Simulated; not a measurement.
# Gd2Pd2, PBE: a self-consistent calculation at fixed positions

Program: an electronic-structure code (development build), plane waves with its own PAW datasets. The cell matches entry 1522695 of the Crystallography Open Database, at 1.013 times its volume per atom.

## Input

Lengths are in Å, energies in eV and positions fractional. Keys for the starting density, mixing and convergence are left out.

```yaml
crystal:
  lattice:
    - [3.752348, 0.0, 0.0]
    - [1.876174, -5.298083, 0.0]
    - [0.0, 0.0, -4.567902]
  atoms:
    - { symbol: Gd, position: [0.14, 0.72, 0.75] }
    - { symbol: Gd, position: [0.86, 0.28, 0.25] }
    - { symbol: Pd, position: [0.415, 0.17, 0.75] }
    - { symbol: Pd, position: [0.585, 0.83, 0.25] }
kpoints:
  mp_grid: { grid: [5, 4, 4], shift: [0.0, 0.0, 0.0] }
magnetization:
  spin_polarized: false
scf:
  occupations: { method: fermi_dirac }
  lower_state_search: "off"
hamiltonian:
  pseudopotentials: { kind: paw }
  xc: pbe
basis:
  ecutwfc: 420
```

## Result

- Free energy: -32599.3293 eV per cell, -8149.8323 eV per atom (its zero depends on the PAW datasets)
- Energy extrapolated to zero smearing: -32598.4569 eV per cell
- Valence electrons: 72
- k-points at the start of the run: 33
- Spin: not polarised

Electrons near each atom are the smooth valence density's integral over a sphere (radii in Å: Gd 1.40, Pd 1.40). The spheres may overlap, only waves up to 11 Å⁻¹ are summed, and the values aren't ionic charges.

| Atom | Electrons |
|---|---|
| Gd 1 | 15.88 |
| Gd 2 | 15.88 |
| Pd 3 | 17.34 |
| Pd 4 | 17.34 |

Long-wave Fourier components of the smooth valence density, as its integral over the cell times exp(-iG·r), in electrons:

| h k l | d, Å | Re | Im |
|---|---|---|---|
| 0 1 0 | 5.298 | 9.49 | 0.00 |
| 1 0 0 | 3.537 | -7.31 | 0.00 |
| 1 1 0 | 3.537 | -7.31 | 0.00 |
| 0 1 1 | 3.460 | -0.41 | 0.00 |
| 0 1 -1 | 3.460 | 0.41 | 0.00 |
| 1 0 1 | 2.797 | 26.4 | 0.00 |
| 1 0 -1 | 2.797 | -26.4 | 0.00 |
| 1 1 1 | 2.797 | -26.4 | 0.00 |
| 1 1 -1 | 2.797 | 26.4 | 0.00 |
| 0 2 0 | 2.649 | -28.8 | 0.00 |
| 1 2 0 | 2.572 | -15.3 | 0.00 |
| 1 -1 0 | 2.572 | -15.3 | 0.00 |
| 0 2 1 | 2.292 | 20.8 | 0.00 |
| 0 2 -1 | 2.292 | -20.8 | 0.00 |

This state isn't known to be the ground state.
